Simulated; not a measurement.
# Si2SmFe2, PBE +U: a self-consistent calculation at fixed positions

Program: an electronic-structure code (development build), plane waves with its own PAW datasets. The cell is a known structure type with other elements put in, at an estimated volume. It was generated, and needn't be a real material.

## Input

Lengths are in Å, energies in eV and positions fractional. Keys for the starting density, mixing and convergence are left out.

```yaml
crystal:
  lattice:
    - [0.0, 4.1034, 0.0]
    - [4.1034, 0.0, 0.0]
    - [2.0517, 2.0517, -4.965497]
  atoms:
    - { symbol: Si, position: [0.384, 0.384, 0.232] }
    - { symbol: Si, position: [0.616, 0.616, 0.768] }
    - { symbol: Sm, position: [0.0, 0.0, 0.0], spin: 5, spin_axis: [0.35675, 0.35675, -0.8634] }
    - { symbol: Fe, position: [0.75, 0.25, 0.5], spin: -4, spin_axis: [0.35675, 0.35675, -0.8634] }
    - { symbol: Fe, position: [0.25, 0.75, 0.5], spin: 4, spin_axis: [0.35675, 0.35675, -0.8634] }
kpoints:
  mp_grid: { grid: [5, 5, 4], shift: [0.5, 0.5, 0.0] }
magnetization:
  noncollinear: true
  spin_orbit: false
scf:
  occupations: { method: fermi_dirac }
hamiltonian:
  pseudopotentials: { kind: paw }
  xc: pbe
  hubbard:
    projectors: all-electron-ortho-atomic
    sites:
      - { species: Fe, l: d, u_eff: 3.82 }
      - { species: Sm, l: f, u_eff: 2.48 }
basis:
  ecutwfc: 420
```

## Result

- Free energy: -18474.1107 eV per cell, -3694.8221 eV per atom (its zero depends on the PAW datasets)
- Energy extrapolated to zero smearing: -18474.0539 eV per cell
- Valence electrons: 56
- k-points at the start of the run: 60
- Spin: spinor wavefunctions
- Total spin moment of the cell: about (2.0, 2.0, -4.9) μB

Electrons near each atom are the smooth valence density's integral over a sphere (radii in Å: Si 1.40, Sm 1.40, Fe 1.40). The spheres may overlap, only waves up to 11 Å⁻¹ are summed, and the values aren't ionic charges. The spin moments are the program's own, under a smooth weight round each atom that overlaps its neighbours', so an atom can show some of a neighbour's spin and they needn't add up to the total.

| Atom | Electrons | Spin moment (x, y, z), μB |
|---|---|---|
| Si 1 | 3.71 | 0.00, 0.00, 0.00 |
| Si 2 | 3.71 | 0.00, 0.00, 0.00 |
| Sm 3 | 13.80 | 1.84, 1.84, -4.46 |
| Fe 4 | 15.67 | -0.91, -0.91, 2.21 |
| Fe 5 | 15.66 | 0.92, 0.92, -2.22 |

Eigenvalues of the Hubbard occupation matrices (spin and orbital together):

- Sm 3 4f: 0.00 0.00 0.00 0.00 0.00 0.00 0.01 0.01 0.53 0.99 0.99 0.99 0.99 0.99
- Fe 4 3d: 0.07 0.10 0.11 0.83 0.85 0.93 0.94 0.95 0.96 0.96
- Fe 5 3d: 0.06 0.09 0.12 0.83 0.84 0.93 0.94 0.95 0.96 0.96

Long-wave Fourier components of the smooth valence density, as its integral over the cell times exp(-iG·r), in electrons:

| h k l | d, Å | Re | Im |
|---|---|---|---|
| 0 0 1 | 4.965 | -14.9 | 0.00 |
| 0 1 0 | 3.792 | 7.87 | -0.01 |
| 0 1 1 | 3.792 | 7.80 | 0.00 |
| 1 0 0 | 3.792 | 7.87 | 0.01 |
| 1 0 1 | 3.792 | 7.80 | 0.00 |
| 1 1 1 | 2.901 | -12.0 | 0.00 |
| 1 -1 0 | 2.901 | -12.1 | 0.00 |
| 0 1 2 | 2.576 | 8.13 | 0.00 |
| 0 1 -1 | 2.576 | 8.11 | 0.00 |
| 1 0 2 | 2.576 | 8.13 | 0.00 |
| 1 0 -1 | 2.576 | 8.11 | 0.00 |
| 1 1 0 | 2.505 | 27.6 | 0.00 |
| 1 1 2 | 2.505 | 27.5 | 0.00 |
| 1 -1 1 | 2.505 | 27.6 | 0.00 |

This state isn't known to be the ground state. An open f shell has many self-consistent states, and a run often ends in a higher one.
